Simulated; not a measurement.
# K2NiO2, PBE: a self-consistent calculation at fixed positions

Program: an electronic-structure code (development build), plane waves with its own PAW datasets. The cell matches entry 1530497 of the Crystallography Open Database, at 1.043 times its volume per atom.

## Input

Lengths are in Å, energies in eV and positions fractional. Keys for the starting density, mixing and convergence are left out.

```yaml
crystal:
  lattice:
    - [0.0, 4.008427, 0.0]
    - [4.008427, 0.0, 0.0]
    - [2.004214, 2.004214, -6.509536]
  atoms:
    - { symbol: K, position: [0.6574, 0.6574, 0.6852] }
    - { symbol: K, position: [0.3426, 0.3426, 0.3148] }
    - { symbol: Ni, position: [0.0, 0.0, 0.0] }
    - { symbol: O, position: [0.8686, 0.8686, 0.2628] }
    - { symbol: O, position: [0.1314, 0.1314, 0.7372] }
kpoints:
  mp_grid: { grid: [5, 5, 3], shift: [0.0, 0.0, 0.0] }
magnetization:
  spin_polarized: false
scf:
  occupations: { method: fermi_dirac }
  lower_state_search: "off"
hamiltonian:
  pseudopotentials: { kind: paw }
  xc: pbe
basis:
  ecutwfc: 420
```

## Result

- Free energy: -10050.5266 eV per cell, -2010.1053 eV per atom (its zero depends on the PAW datasets)
- Energy extrapolated to zero smearing: -10050.3984 eV per cell
- Valence electrons: 48
- k-points at the start of the run: 24
- Spin: not polarised

Electrons near each atom are the smooth valence density's integral over a sphere (radii in Å: K 1.40, Ni 1.38, O 0.95). The spheres may overlap, only waves up to 11 Å⁻¹ are summed, and the values aren't ionic charges.

| Atom | Electrons |
|---|---|
| K 1 | 7.86 |
| K 2 | 7.86 |
| Ni 3 | 18.51 |
| O 4 | 5.60 |
| O 5 | 5.60 |

Long-wave Fourier components of the smooth valence density, as its integral over the cell times exp(-iG·r), in electrons:

| h k l | d, Å | Re | Im |
|---|---|---|---|
| 0 0 1 | 6.510 | 9.81 | 0.00 |
| 0 1 0 | 3.831 | 15.1 | 0.00 |
| 0 1 1 | 3.831 | 15.1 | 0.00 |
| 1 0 0 | 3.831 | 15.1 | 0.00 |
| 1 0 1 | 3.831 | 15.1 | 0.00 |
| 0 0 2 | 3.255 | -2.82 | 0.00 |
| 0 1 2 | 2.945 | 16.2 | 0.00 |
| 0 1 -1 | 2.945 | 16.2 | 0.00 |
| 1 0 2 | 2.945 | 16.2 | 0.00 |
| 1 0 -1 | 2.945 | 16.2 | 0.00 |
| 1 1 1 | 2.834 | 31.3 | 0.00 |
| 1 -1 0 | 2.834 | 31.3 | 0.00 |
| 1 1 0 | 2.599 | 8.25 | 0.00 |
| 1 1 2 | 2.599 | 8.25 | 0.00 |

This state isn't known to be the ground state.
